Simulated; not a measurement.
# Ge2S2Co3, r2SCAN: a self-consistent calculation at fixed positions

Program: an electronic-structure code (development build), plane waves with its own PAW datasets. The cell is a known structure type with other elements put in, then strained and with its atoms displaced. It was generated, and needn't be a real material.

## Input

Lengths are in Å, energies in eV and positions fractional. Keys for the starting density, mixing and convergence are left out.

```yaml
crystal:
  lattice:
    - [2.446994, 1.632141, 4.053563]
    - [-2.703553, 1.504218, 4.258783]
    - [-0.239065, -3.078695, 4.135496]
  atoms:
    - { symbol: Ge, position: [0.5365, 0.516479, 0.49926] }
    - { symbol: S, position: [0.207861, 0.235952, 0.22124] }
    - { symbol: S, position: [0.764947, 0.787361, 0.825717] }
    - { symbol: Co, position: [0.520151, 0.386127, 0.057006] }
    - { symbol: Co, position: [0.045255, 0.48998, 0.516984] }
    - { symbol: Co, position: [0.525037, 0.994267, 0.489995] }
    - { symbol: Ge, position: [0.993992, 0.971842, 0.027614] }
kpoints:
  mp_grid: { grid: [4, 4, 4], shift: [0.5, 0.0, 0.5] }
magnetization:
  spin_polarized: true
scf:
  occupations: { method: fermi_dirac }
hamiltonian:
  pseudopotentials: { kind: paw }
  xc: r2scan
basis:
  ecutwfc: 500
```

## Result

- Free energy: -25810.7121 eV per cell, -3687.2446 eV per atom (its zero depends on the PAW datasets)
- Energy extrapolated to zero smearing: -25810.6409 eV per cell
- Valence electrons: 91
- k-points at the start of the run: 32
- Spin: collinear
- Total spin moment of the cell: about 3.2 μB

Electrons near each atom are the smooth valence density's integral over a sphere (radii in Å: Ge 1.40, S 1.32, Co 1.39). The spheres may overlap, only waves up to 11 Å⁻¹ are summed, and the values aren't ionic charges. The spin moments are the program's own, from other spheres that don't overlap.

| Atom | Electrons | Spin moment, μB |
|---|---|---|
| Ge 1 | 12.87 | -0.03 |
| S 2 | 6.40 | 0.02 |
| S 3 | 5.61 | 0.05 |
| Co 4 | 17.77 | 0.92 |
| Co 5 | 17.07 | 1.13 |
| Co 6 | 17.60 | 1.08 |
| Ge 7 | 12.94 | 0.00 |

Long-wave Fourier components of the smooth valence density, as its integral over the cell times exp(-iG·r), in electrons:

| h k l | d, Å | Re | Im |
|---|---|---|---|
| 0 0 1 | 4.331 | -13.0 | -6.87 |
| 0 1 0 | 4.249 | -9.71 | -6.84 |
| 1 0 0 | 4.216 | -13.1 | 3.12 |
| 1 1 1 | 4.139 | 37.7 | 2.56 |
| 0 1 1 | 3.812 | 2.44 | -6.61 |
| 1 1 0 | 3.740 | -1.74 | 11.3 |
| 1 0 1 | 3.471 | 3.85 | 6.81 |
| 1 0 -1 | 2.710 | 10.0 | -2.48 |
| 1 2 1 | 2.631 | 13.1 | -9.19 |
| 0 1 -1 | 2.595 | 15.2 | -5.70 |
| 1 -1 0 | 2.567 | 6.57 | -4.18 |
| 1 1 2 | 2.566 | 8.39 | -1.29 |
| 2 1 1 | 2.497 | 5.08 | -9.27 |
| 0 1 2 | 2.301 | -12.8 | 3.50 |

This state isn't known to be the ground state.
